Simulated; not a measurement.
# Y2Mn2O6, PBE: a self-consistent calculation at fixed positions

Program: an electronic-structure code (development build), plane waves with its own PAW datasets. The cell is strained, with displaced atoms. It was generated, and needn't be a real material.

## Input

Lengths are in Å, energies in eV and positions fractional. Keys for the starting density, mixing and convergence are left out.

```yaml
crystal:
  lattice:
    - [1.825279, 3.142416, -0.033508]
    - [-3.635414, -0.008749, 0.027766]
    - [-0.086841, -0.070875, 11.340513]
  atoms:
    - { symbol: "Y", position: [0.99807, 0.001778, 0.008889] }
    - { symbol: "Y", position: [0.996398, 0.987631, 0.509481] }
    - { symbol: Mn, position: [0.667032, 0.352188, 0.259177] }
    - { symbol: Mn, position: [0.334583, 0.681197, 0.753243] }
    - { symbol: O, position: [0.995957, 0.980874, 0.24511] }
    - { symbol: O, position: [0.966254, 0.984874, 0.748818] }
    - { symbol: O, position: [0.663788, 0.308285, 0.093789] }
    - { symbol: O, position: [0.346664, 0.669745, 0.586617] }
    - { symbol: O, position: [0.676037, 0.33687, 0.410438] }
    - { symbol: O, position: [0.319199, 0.654813, 0.91011] }
kpoints:
  mp_grid: { grid: [6, 6, 2], shift: [0.0, 0.5, 0.0] }
magnetization:
  spin_polarized: false
scf:
  occupations: { method: fermi_dirac }
  lower_state_search: "off"
hamiltonian:
  pseudopotentials: { kind: paw }
  xc: pbe
basis:
  ecutwfc: 420
```

## Result

- Free energy: -18906.8835 eV per cell, -1890.6884 eV per atom (its zero depends on the PAW datasets)
- Energy extrapolated to zero smearing: -18906.6113 eV per cell
- Valence electrons: 88
- k-points at the start of the run: 36
- Spin: not polarised

Electrons near each atom are the smooth valence density's integral over a sphere (radii in Å: Y 1.40, Mn 1.40, O 0.95). The spheres may overlap, only waves up to 11 Å⁻¹ are summed, and the values aren't ionic charges.

| Atom | Electrons |
|---|---|
| Y 1 | 8.91 |
| Y 2 | 8.95 |
| Mn 3 | 15.39 |
| Mn 4 | 15.18 |
| O 5 | 5.57 |
| O 6 | 5.57 |
| O 7 | 5.75 |
| O 8 | 5.77 |
| O 9 | 5.80 |
| O 10 | 5.76 |

Long-wave Fourier components of the smooth valence density, as its integral over the cell times exp(-iG·r), in electrons:

| h k l | d, Å | Re | Im |
|---|---|---|---|
| 0 0 1 | 11.339 | -0.53 | -0.15 |
| 0 0 2 | 5.669 | -11.0 | -0.39 |
| 0 0 3 | 3.780 | 0.22 | -0.01 |
| 1 -1 0 | 3.152 | 0.21 | -0.52 |
| 0 1 0 | 3.139 | 0.47 | 2.10 |
| 1 0 0 | 3.138 | 0.41 | 1.42 |
| 1 -1 -1 | 3.052 | 27.0 | 2.43 |
| 1 0 -1 | 3.034 | -24.9 | -1.04 |
| 0 1 1 | 3.031 | -25.4 | 1.25 |
| 1 -1 1 | 3.022 | -27.5 | -0.08 |
| 0 1 -1 | 3.020 | 26.9 | -1.86 |
| 1 0 1 | 3.014 | 26.2 | -1.38 |
| 0 0 4 | 2.835 | 26.7 | -4.62 |
| 1 -1 -2 | 2.778 | 5.81 | 3.17 |

This state isn't known to be the ground state.
